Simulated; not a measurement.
# TbPd3, PBE: a self-consistent calculation at fixed positions

Program: an electronic-structure code (development build), plane waves with its own PAW datasets. The cell is strained, with displaced atoms. It was generated, and needn't be a real material.

## Input

Lengths are in Å, energies in eV and positions fractional. Keys for the starting density, mixing and convergence are left out.

```yaml
crystal:
  lattice:
    - [4.023897, -0.028227, -0.001244]
    - [-0.028227, 4.046713, 0.022969]
    - [-0.001244, 0.022969, 3.907602]
  atoms:
    - { symbol: Tb, position: [0.013305, 0.049272, 0.992578] }
    - { symbol: Pd, position: [0.10839, 0.472928, 0.51162] }
    - { symbol: Pd, position: [0.488165, 0.984644, 0.455134] }
    - { symbol: Pd, position: [0.457981, 0.522296, 0.021799] }
kpoints:
  mp_grid: { grid: [5, 5, 5], shift: [0.0, 0.5, 0.0] }
magnetization:
  spin_polarized: false
scf:
  occupations: { method: fermi_dirac }
  lower_state_search: "off"
hamiltonian:
  pseudopotentials: { kind: paw }
  xc: pbe
basis:
  ecutwfc: 420
```

## Result

- Free energy: -30857.8211 eV per cell, -7714.4553 eV per atom (its zero depends on the PAW datasets)
- Energy extrapolated to zero smearing: -30857.4019 eV per cell
- Valence electrons: 73
- k-points at the start of the run: 63
- Spin: not polarised

Electrons near each atom are the smooth valence density's integral over a sphere (radii in Å: Tb 1.40, Pd 1.40). The spheres may overlap, only waves up to 11 Å⁻¹ are summed, and the values aren't ionic charges.

| Atom | Electrons |
|---|---|
| Tb 1 | 17.28 |
| Pd 2 | 17.77 |
| Pd 3 | 17.60 |
| Pd 4 | 17.71 |

Long-wave Fourier components of the smooth valence density, as its integral over the cell times exp(-iG·r), in electrons:

| h k l | d, Å | Re | Im |
|---|---|---|---|
| 0 1 0 | 4.046 | -0.34 | -3.39 |
| 1 0 0 | 4.024 | -2.59 | -14.7 |
| 0 0 1 | 3.907 | 0.47 | -4.08 |
| 1 -1 0 | 2.873 | 2.66 | 15.6 |
| 1 1 0 | 2.833 | 0.63 | 0.61 |
| 0 1 1 | 2.827 | 0.78 | -2.89 |
| 1 0 -1 | 2.804 | 2.53 | -1.75 |
| 1 0 1 | 2.802 | 2.38 | 9.54 |
| 0 1 -1 | 2.795 | -0.82 | 0.90 |
| 1 -1 -1 | 2.324 | 31.9 | -2.75 |
| 1 -1 1 | 2.305 | 31.5 | -0.01 |
| 1 1 1 | 2.302 | 33.0 | -4.17 |
| 1 1 -1 | 2.285 | 33.6 | -6.25 |
| 0 2 0 | 2.023 | 28.1 | -2.60 |

This state isn't known to be the ground state.
